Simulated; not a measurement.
# Ag, r2SCAN: a self-consistent calculation at fixed positions

Program: an electronic-structure code (development build), plane waves with its own PAW datasets. The system is an isolated atom, molecule or cluster in a periodic box.

## Input

Lengths are in Å, energies in eV and positions fractional. Keys for the starting density, mixing and convergence are left out.

```yaml
crystal:
  lattice:
    - [11.083034, 0.0, 0.0]
    - [0.0, 11.284853, 0.0]
    - [0.0, 0.0, 11.188632]
  atoms:
    - { symbol: Ag, position: [0.5, 0.5, 0.5], spin: 1.0 }
kpoints:
  mp_grid: { grid: [1, 1, 1], shift: [0.0, 0.0, 0.0] }
magnetization:
  spin_polarized: true
scf:
  occupations: { method: cold, width: 0.0111 }
hamiltonian:
  pseudopotentials: { kind: paw }
  xc: r2scan
basis:
  ecutwfc: 500
```

## Result

- Free energy: -7601.0755 eV per cell, -7601.0755 eV per atom (its zero depends on the PAW datasets)
- Energy extrapolated to zero smearing: -7601.0755 eV per cell
- Valence electrons: 19
- k-points at the start of the run: 1
- Spin: collinear
- Total spin moment of the cell: about -1.0 μB

Electrons near each atom are the smooth valence density's integral over a sphere (radii in Å: Ag 1.40). The spheres may overlap, only waves up to 11 Å⁻¹ are summed, and the values aren't ionic charges. The spin moments are the program's own, from other spheres that don't overlap.

| Atom | Electrons | Spin moment, μB |
|---|---|---|
| Ag 1 | 17.81 | -1.00 |

Long-wave Fourier components of the smooth valence density, as its integral over the cell times exp(-iG·r), in electrons:

| h k l | d, Å | Re | Im |
|---|---|---|---|
| 0 1 0 | 11.285 | -18.4 | 0.00 |
| 0 0 1 | 11.189 | -18.4 | 0.00 |
| 1 0 0 | 11.083 | -18.4 | 0.00 |
| 0 1 1 | 7.945 | 17.8 | 0.00 |
| 0 1 -1 | 7.945 | 17.8 | 0.00 |
| 1 1 0 | 7.907 | 17.8 | 0.00 |
| 1 -1 0 | 7.907 | 17.8 | 0.00 |
| 1 0 1 | 7.874 | 17.8 | 0.00 |
| 1 0 -1 | 7.874 | 17.8 | 0.00 |
| 1 1 1 | 6.457 | -17.2 | 0.00 |
| 1 1 -1 | 6.457 | -17.2 | 0.00 |
| 1 -1 1 | 6.457 | -17.2 | 0.00 |
| 1 -1 -1 | 6.457 | -17.2 | 0.00 |
| 0 2 0 | 5.642 | 16.7 | 0.00 |

This state isn't known to be the ground state.
